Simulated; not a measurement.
# Fe2Se4, PBE0: a self-consistent calculation at fixed positions

Program: an electronic-structure code (development build), plane waves with its own PAW datasets. The cell is a known structure type with other elements put in, at an estimated volume. It was generated, and needn't be a real material.

## Input

Lengths are in Å, energies in eV and positions fractional. Keys for the starting density, mixing and convergence are left out.

```yaml
crystal:
  lattice:
    - [4.736614, 0.0, 0.0]
    - [0.0, 5.781728, 0.0]
    - [0.0, 0.0, 3.60534]
  atoms:
    - { symbol: Fe, position: [0.0, 0.0, 0.0] }
    - { symbol: Fe, position: [0.5, 0.5, 0.5] }
    - { symbol: Se, position: [0.1999, 0.37804, 0.0] }
    - { symbol: Se, position: [0.8001, 0.62196, 0.0] }
    - { symbol: Se, position: [0.6999, 0.12196, 0.5] }
    - { symbol: Se, position: [0.3001, 0.87804, 0.5] }
kpoints:
  mp_grid: { grid: [3, 2, 4], shift: [0, 0, 0] }
magnetization:
  spin_polarized: false
scf:
  occupations: { method: fermi_dirac }
hamiltonian:
  pseudopotentials: { kind: paw }
  xc: pbe0
basis:
  ecutwfc: 420
```

## Result

The hybrid ran on the mesh above. Its free energy and density were then corrected to a 4×3×5 mesh, by adding the change that a PBE run showed between the two meshes.

- Free energy: -30841.6012 eV per cell, -5140.2669 eV per atom (its zero depends on the PAW datasets)
- Valence electrons: 96
- k-points at the start of the run: 12
- Spin: not polarised

Electrons near each atom are the smooth valence density's integral over a sphere (radii in Å: Fe 1.40, Se 1.40). The spheres may overlap, only waves up to 11 Å⁻¹ are summed, and the values aren't ionic charges.

| Atom | Electrons |
|---|---|
| Fe 1 | 16.12 |
| Fe 2 | 16.12 |
| Se 3 | 15.26 |
| Se 4 | 15.26 |
| Se 5 | 15.26 |
| Se 6 | 15.26 |

Long-wave Fourier components of the smooth valence density, as its integral over the cell times exp(-iG·r), in electrons:

| h k l | d, Å | Re | Im |
|---|---|---|---|
| 1 1 0 | 3.664 | 14.6 | 0.00 |
| 1 -1 0 | 3.664 | 14.6 | 0.00 |
| 0 1 1 | 3.059 | -8.32 | 0.00 |
| 0 1 -1 | 3.059 | -8.32 | 0.00 |
| 0 2 0 | 2.891 | 24.1 | 0.00 |
| 1 0 1 | 2.869 | 35.5 | 0.00 |
| 1 0 -1 | 2.869 | 35.5 | 0.00 |
| 1 1 1 | 2.570 | -25.6 | 0.00 |
| 1 1 -1 | 2.570 | -25.6 | 0.00 |
| 1 -1 1 | 2.570 | 25.6 | 0.00 |
| 1 -1 -1 | 2.570 | 25.6 | 0.00 |
| 1 2 0 | 2.468 | 35.9 | 0.00 |
| 1 -2 0 | 2.468 | -35.9 | 0.00 |
| 2 0 0 | 2.368 | -10.2 | 0.00 |

This state isn't known to be the ground state.
